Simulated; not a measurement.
# OAlH3, PBEsol: a self-consistent calculation at fixed positions

Program: an electronic-structure code (development build), plane waves with its own PAW datasets. The system is an isolated atom, molecule or cluster in a periodic box.

## Input

Lengths are in Å, energies in eV and positions fractional. Keys for the starting density, mixing and convergence are left out.

```yaml
crystal:
  lattice:
    - [14.936901, 0.0, 0.0]
    - [0.0, 13.633918, 0.0]
    - [0.0, 0.0, 14.014056]
  atoms:
    - { symbol: O, position: [0.418901139, 0.479890911, 0.49793297] }
    - { symbol: Al, position: [0.534461187, 0.495806005, 0.501317675] }
    - { symbol: H, position: [0.400993701, 0.481687348, 0.427399702] }
    - { symbol: H, position: [0.599006299, 0.43931637, 0.572600298] }
    - { symbol: H, position: [0.587326122, 0.56068363, 0.43417709] }
kpoints:
  mp_grid: { grid: [1, 1, 1], shift: [0.0, 0.0, 0.0] }
magnetization:
  spin_polarized: false
scf:
  occupations: { method: fermi_dirac, width: 0.0341 }
  lower_state_search: "off"
hamiltonian:
  pseudopotentials: { kind: paw }
  xc: pbesol
basis:
  ecutwfc: 420
```

## Result

- Free energy: -1131.4930 eV per cell, -226.2986 eV per atom (its zero depends on the PAW datasets)
- Energy extrapolated to zero smearing: -1131.4930 eV per cell
- Valence electrons: 12
- k-points at the start of the run: 1
- Spin: not polarised

Electrons near each atom are the smooth valence density's integral over a sphere (radii in Å: O 0.95, Al 1.40, H 0.66). The spheres may overlap, only waves up to 11 Å⁻¹ are summed, and the values aren't ionic charges.

| Atom | Electrons |
|---|---|
| O 1 | 5.80 |
| Al 2 | 2.89 |
| H 3 | 0.91 |
| H 4 | 0.67 |
| H 5 | 0.70 |

Long-wave Fourier components of the smooth valence density, as its integral over the cell times exp(-iG·r), in electrons:

| h k l | d, Å | Re | Im |
|---|---|---|---|
| 1 0 0 | 14.937 | -10.3 | -1.77 |
| 0 0 1 | 14.014 | -11.4 | -0.34 |
| 0 1 0 | 13.634 | -11.4 | -0.95 |
| 1 0 1 | 10.220 | 9.50 | 2.16 |
| 1 0 -1 | 10.220 | 10.0 | 1.55 |
| 1 1 0 | 10.070 | 9.39 | 2.63 |
| 1 -1 0 | 10.070 | 10.2 | 1.03 |
| 0 1 1 | 9.772 | 11.2 | 1.25 |
| 0 1 -1 | 9.772 | 10.5 | 0.58 |
| 1 1 1 | 8.178 | -8.95 | -2.74 |
| 1 1 -1 | 8.178 | -8.86 | -2.60 |
| 1 -1 1 | 8.178 | -9.14 | -1.65 |
| 1 -1 -1 | 8.178 | -10.2 | -0.60 |
| 2 0 0 | 7.468 | 5.91 | 3.04 |

This state isn't known to be the ground state.
